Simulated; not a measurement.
# Pb2O7N2W2, PBE: a self-consistent calculation at fixed positions

Program: an electronic-structure code (development build), plane waves with its own PAW datasets. The cell is a known structure type with other elements put in, at an estimated volume. It was generated, and needn't be a real material.

## Input

Lengths are in Å, energies in eV and positions fractional. Keys for the starting density, mixing and convergence are left out.

```yaml
crystal:
  lattice:
    - [-5.221901, 0.0, 0.0]
    - [0.0, 0.0, 4.956886]
    - [0.0, 7.603401, 2.478443]
  atoms:
    - { symbol: Pb, position: [0.0, 0.11948, 0.75804] }
    - { symbol: Pb, position: [0.0, 0.87752, 0.24196] }
    - { symbol: O, position: [0.5, 0.2883, 0.7654] }
    - { symbol: O, position: [0.5, 0.0537, 0.2346] }
    - { symbol: O, position: [0.2881, 0.6774, 0.6252] }
    - { symbol: O, position: [0.7119, 0.3026, 0.3748] }
    - { symbol: O, position: [0.7119, 0.6774, 0.6252] }
    - { symbol: O, position: [0.2881, 0.3026, 0.3748] }
    - { symbol: "N", position: [0.5, 0.5503, 0.6754] }
    - { symbol: "N", position: [0.5, 0.2257, 0.3246] }
    - { symbol: W, position: [0.746, 0.768, 0.0] }
    - { symbol: W, position: [0.254, 0.768, 0.0] }
    - { symbol: O, position: [0.0, 0.282, 0.0] }
kpoints:
  mp_grid: { grid: [4, 4, 3], shift: [0.5, 0.0, 0.0] }
magnetization:
  spin_polarized: false
scf:
  occupations: { method: fermi_dirac }
  lower_state_search: "off"
hamiltonian:
  pseudopotentials: { kind: paw }
  xc: pbe
basis:
  ecutwfc: 420
```

## Result

- Free energy: -49297.4375 eV per cell, -3792.1106 eV per atom (its zero depends on the PAW datasets)
- Energy extrapolated to zero smearing: -49297.2687 eV per cell
- Valence electrons: 108
- k-points at the start of the run: 14
- Spin: not polarised

Electrons near each atom are the smooth valence density's integral over a sphere (radii in Å: Pb 1.40, O 0.95, N 1.02, W 1.40). The spheres may overlap, only waves up to 11 Å⁻¹ are summed, and the values aren't ionic charges.

| Atom | Electrons |
|---|---|
| Pb 1 | 12.19 |
| Pb 2 | 12.19 |
| O 3 | 5.91 |
| O 4 | 5.91 |
| O 5 | 5.89 |
| O 6 | 5.89 |
| O 7 | 5.89 |
| O 8 | 5.89 |
| N 9 | 6.52 |
| N 10 | 6.52 |
| W 11 | 12.51 |
| W 12 | 12.51 |
| O 13 | 5.47 |

Long-wave Fourier components of the smooth valence density, as its integral over the cell times exp(-iG·r), in electrons:

| h k l | d, Å | Re | Im |
|---|---|---|---|
| 0 0 1 | 7.603 | 12.7 | 0.00 |
| 1 0 0 | 5.222 | 2.79 | 0.00 |
| 0 1 0 | 4.713 | 9.01 | 5.77 |
| 0 1 1 | 4.713 | 9.01 | 5.77 |
| 1 0 1 | 4.304 | 11.7 | 0.00 |
| 1 0 -1 | 4.304 | 11.7 | 0.00 |
| 0 0 2 | 3.802 | -8.81 | 0.00 |
| 0 1 2 | 3.544 | 9.83 | 22.8 |
| 0 1 -1 | 3.544 | 9.83 | 22.8 |
| 1 1 0 | 3.499 | 12.5 | 3.58 |
| 1 1 1 | 3.499 | 12.5 | 3.58 |
| 1 -1 0 | 3.499 | 12.5 | -3.58 |
| 1 -1 -1 | 3.499 | 12.5 | -3.58 |
| 1 0 2 | 3.074 | 1.17 | 0.00 |

This state isn't known to be the ground state.
